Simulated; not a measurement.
# Nb5TiIn2, PBE: a self-consistent calculation at fixed positions

Program: an electronic-structure code (development build), plane waves with its own PAW datasets. The cell is a crystal's, with a point defect. It was generated, and needn't be a real material.

## Input

Lengths are in Å, energies in eV and positions fractional. Keys for the starting density, mixing and convergence are left out.

```yaml
crystal:
  lattice:
    - [5.175861, -0.00621, 0.022297]
    - [-0.00621, 5.183186, -0.005176]
    - [0.022297, -0.005176, 5.201673]
  atoms:
    - { symbol: Nb, position: [0.25414, 0.992124, 0.482476] }
    - { symbol: Nb, position: [0.510857, 0.76226, 0.984554] }
    - { symbol: Nb, position: [0.768954, 0.969239, 0.459172] }
    - { symbol: Ti, position: [0.524033, 0.232386, 0.050453] }
    - { symbol: Nb, position: [0.959968, 0.514584, 0.73604] }
    - { symbol: Nb, position: [0.986452, 0.447838, 0.258799] }
    - { symbol: In, position: [0.018946, 0.954087, 0.96561] }
    - { symbol: In, position: [0.474363, 0.492235, 0.47505] }
kpoints:
  mp_grid: { grid: [4, 4, 4], shift: [0.5, 0.5, 0.0] }
magnetization:
  spin_polarized: false
scf:
  occupations: { method: fermi_dirac }
  lower_state_search: "off"
hamiltonian:
  pseudopotentials: { kind: paw }
  xc: pbe
basis:
  ecutwfc: 420
```

## Result

- Free energy: -36455.0876 eV per cell, -4556.8859 eV per atom (its zero depends on the PAW datasets)
- Energy extrapolated to zero smearing: -36454.9446 eV per cell
- Valence electrons: 103
- k-points at the start of the run: 32
- Spin: not polarised

Electrons near each atom are the smooth valence density's integral over a sphere (radii in Å: Nb 1.40, Ti 1.40, In 1.40). The spheres may overlap, only waves up to 11 Å⁻¹ are summed, and the values aren't ionic charges.

| Atom | Electrons |
|---|---|
| Nb 1 | 11.61 |
| Nb 2 | 11.55 |
| Nb 3 | 11.64 |
| Ti 4 | 11.19 |
| Nb 5 | 11.60 |
| Nb 6 | 11.62 |
| In 7 | 12.02 |
| In 8 | 11.98 |

Long-wave Fourier components of the smooth valence density, as its integral over the cell times exp(-iG·r), in electrons:

| h k l | d, Å | Re | Im |
|---|---|---|---|
| 0 0 1 | 5.202 | -2.08 | -5.32 |
| 0 1 0 | 5.183 | 1.87 | 2.99 |
| 1 0 0 | 5.176 | 1.11 | 2.64 |
| 1 0 1 | 3.685 | -0.71 | 6.84 |
| 0 1 -1 | 3.675 | 10.7 | 1.71 |
| 0 1 1 | 3.668 | -3.45 | 0.88 |
| 1 -1 0 | 3.667 | 0.75 | -3.59 |
| 1 1 0 | 3.658 | 0.32 | -1.08 |
| 1 0 -1 | 3.653 | -1.06 | -2.38 |
| 1 -1 1 | 3.008 | -0.34 | -2.46 |
| 1 1 1 | 2.999 | 2.78 | 0.28 |
| 1 -1 -1 | 2.986 | -5.85 | -3.81 |
| 1 1 -1 | 2.986 | -1.68 | 0.47 |
| 0 0 2 | 2.601 | 22.3 | 5.77 |

This state isn't known to be the ground state.
